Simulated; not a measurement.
# DyPt3, r2SCAN: a self-consistent calculation at fixed positions

Program: an electronic-structure code (development build), plane waves with its own PAW datasets. The cell is a known structure type with other elements put in, at an estimated volume. It was generated, and needn't be a real material.

## Input

Lengths are in Å, energies in eV and positions fractional. Keys for the starting density, mixing and convergence are left out.

```yaml
crystal:
  lattice:
    - [4.196301, 0.0, 0.0]
    - [0.0, 4.196301, 0.0]
    - [0.0, 0.0, 4.196301]
  atoms:
    - { symbol: Dy, position: [0.0, 0.0, 0.0] }
    - { symbol: Pt, position: [0.0, 0.5, 0.5] }
    - { symbol: Pt, position: [0.5, 0.0, 0.5] }
    - { symbol: Pt, position: [0.5, 0.5, 0.0] }
kpoints:
  mp_grid: { grid: [4, 4, 4], shift: [0.0, 0.0, 0.0] }
magnetization:
  spin_polarized: false
scf:
  occupations: { method: tetrahedron }
hamiltonian:
  pseudopotentials: { kind: paw }
  xc: r2scan
basis:
  ecutwfc: 500
```

## Result

- Free energy: -48227.2654 eV per cell, -12056.8164 eV per atom (its zero depends on the PAW datasets)
- Valence electrons: 74
- k-points at the start of the run: 36 (the crystal's symmetry wasn't imposed)
- Spin: not polarised

Electrons near each atom are the smooth valence density's integral over a sphere (radii in Å: Dy 1.40, Pt 1.40). The spheres may overlap, only waves up to 11 Å⁻¹ are summed, and the values aren't ionic charges.

| Atom | Electrons |
|---|---|
| Dy 1 | 17.92 |
| Pt 2 | 16.92 |
| Pt 3 | 16.92 |
| Pt 4 | 16.92 |

Long-wave Fourier components of the smooth valence density, as its integral over the cell times exp(-iG·r), in electrons:

| h k l | d, Å | Re | Im |
|---|---|---|---|
| 0 0 1 | 4.196 | 1.51 | 0.00 |
| 0 1 0 | 4.196 | 1.51 | 0.00 |
| 1 0 0 | 4.196 | 1.51 | 0.00 |
| 0 1 1 | 2.967 | 1.69 | 0.00 |
| 0 1 -1 | 2.967 | 1.69 | 0.00 |
| 1 0 1 | 2.967 | 1.69 | 0.00 |
| 1 0 -1 | 2.967 | 1.69 | 0.00 |
| 1 1 0 | 2.967 | 1.69 | 0.00 |
| 1 -1 0 | 2.967 | 1.69 | 0.00 |
| 1 1 1 | 2.423 | 36.2 | 0.00 |
| 1 1 -1 | 2.423 | 36.2 | 0.00 |
| 1 -1 1 | 2.423 | 36.2 | 0.00 |
| 1 -1 -1 | 2.423 | 36.2 | 0.00 |
| 0 0 2 | 2.098 | 29.8 | 0.00 |

This state isn't known to be the ground state.
